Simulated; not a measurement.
# Cr2Cl6, LDA +U with spin-orbit coupling: a self-consistent calculation at fixed positions

Program: an electronic-structure code (development build), plane waves with its own PAW datasets. The cell is a known structure type with other elements put in, at an estimated volume. It was generated, and needn't be a real material.

## Input

Lengths are in Å, energies in eV and positions fractional. Keys for the starting density, mixing and convergence are left out.

```yaml
crystal:
  lattice:
    - [2.973227, 4.75609, 0.0]
    - [2.973227, -4.75609, 0.0]
    - [4.032364, 0.0, -5.845251]
  atoms:
    - { symbol: Cr, position: [0.1417, 0.8583, 0.0], spin: 3, spin_axis: [0.56784, 0.0, -0.82314] }
    - { symbol: Cr, position: [0.8583, 0.1417, 0.0], spin: 3, spin_axis: [0.56784, 0.0, -0.82314] }
    - { symbol: Cl, position: [0.672, 0.332, 0.777] }
    - { symbol: Cl, position: [0.668, 0.328, 0.223] }
    - { symbol: Cl, position: [0.328, 0.668, 0.223] }
    - { symbol: Cl, position: [0.332, 0.672, 0.777] }
    - { symbol: Cl, position: [0.008, 0.008, 0.726] }
    - { symbol: Cl, position: [0.992, 0.992, 0.274] }
kpoints:
  mp_grid: { grid: [4, 4, 3], shift: [0.5, 0.5, 0.5] }
magnetization:
  noncollinear: true
  spin_orbit: true
scf:
  occupations: { method: fermi_dirac }
hamiltonian:
  pseudopotentials: { kind: paw_fr }
  xc: lda
  hubbard:
    projectors: all-electron-ortho-atomic
    sites: [{ species: Cr, l: d, u: 3.93, j: 0.65 }]
basis:
  ecutwfc: 420
```

## Result

- Free energy: -12914.0682 eV per cell, -1614.2585 eV per atom (its zero depends on the PAW datasets)
- Energy extrapolated to zero smearing: -12914.0680 eV per cell
- Valence electrons: 70
- k-points at the start of the run: 48 (the crystal's symmetry wasn't imposed)
- Spin: spinor wavefunctions
- Total spin moment of the cell: about (0.0, 0.0, 0.0) μB

Electrons near each atom are the smooth valence density's integral over a sphere (radii in Å: Cr 1.40, Cl 1.28). The spheres may overlap, only waves up to 11 Å⁻¹ are summed, and the values aren't ionic charges. The spin moments are the program's own, under a smooth weight round each atom that overlaps its neighbours', so an atom can show some of a neighbour's spin and they needn't add up to the total.

| Atom | Electrons | Spin moment (x, y, z), μB |
|---|---|---|
| Cr 1 | 13.29 | 2.17, 0.00, 1.49 |
| Cr 2 | 13.29 | -2.17, 0.00, -1.49 |
| Cl 3 | 6.18 | 0.00, 0.00, 0.00 |
| Cl 4 | 6.18 | 0.00, 0.00, 0.00 |
| Cl 5 | 6.18 | 0.00, 0.00, 0.00 |
| Cl 6 | 6.18 | 0.00, 0.00, 0.00 |
| Cl 7 | 6.21 | 0.00, 0.00, 0.00 |
| Cl 8 | 6.21 | 0.00, 0.00, 0.00 |

Eigenvalues of the Hubbard occupation matrices (spin and orbital together):

- Cr 1 3d: 0.07 0.07 0.12 0.25 0.28 0.41 0.42 0.97 0.99 0.99
- Cr 2 3d: 0.07 0.07 0.12 0.25 0.28 0.41 0.42 0.97 0.99 0.99

Long-wave Fourier components of the smooth valence density, as its integral over the cell times exp(-iG·r), in electrons:

| h k l | d, Å | Re | Im |
|---|---|---|---|
| 0 0 1 | 5.845 | 26.6 | 0.00 |
| 0 1 1 | 4.858 | 11.6 | 0.00 |
| 1 0 1 | 4.858 | 11.6 | 0.00 |
| 1 -1 0 | 4.756 | -5.60 | 0.00 |
| 0 1 0 | 4.352 | 14.3 | 0.00 |
| 1 0 0 | 4.352 | 14.3 | 0.00 |
| 1 -1 1 | 3.689 | -7.10 | 0.00 |
| 1 -1 -1 | 3.689 | -7.10 | 0.00 |
| 0 1 2 | 3.325 | 11.6 | 0.00 |
| 1 0 2 | 3.325 | 11.6 | 0.00 |
| 1 1 1 | 2.926 | 20.5 | 0.00 |
| 0 0 2 | 2.923 | -0.68 | 0.00 |
| 0 1 -1 | 2.866 | 9.05 | 0.00 |
| 1 0 -1 | 2.866 | 9.05 | 0.00 |

This state isn't known to be the ground state.
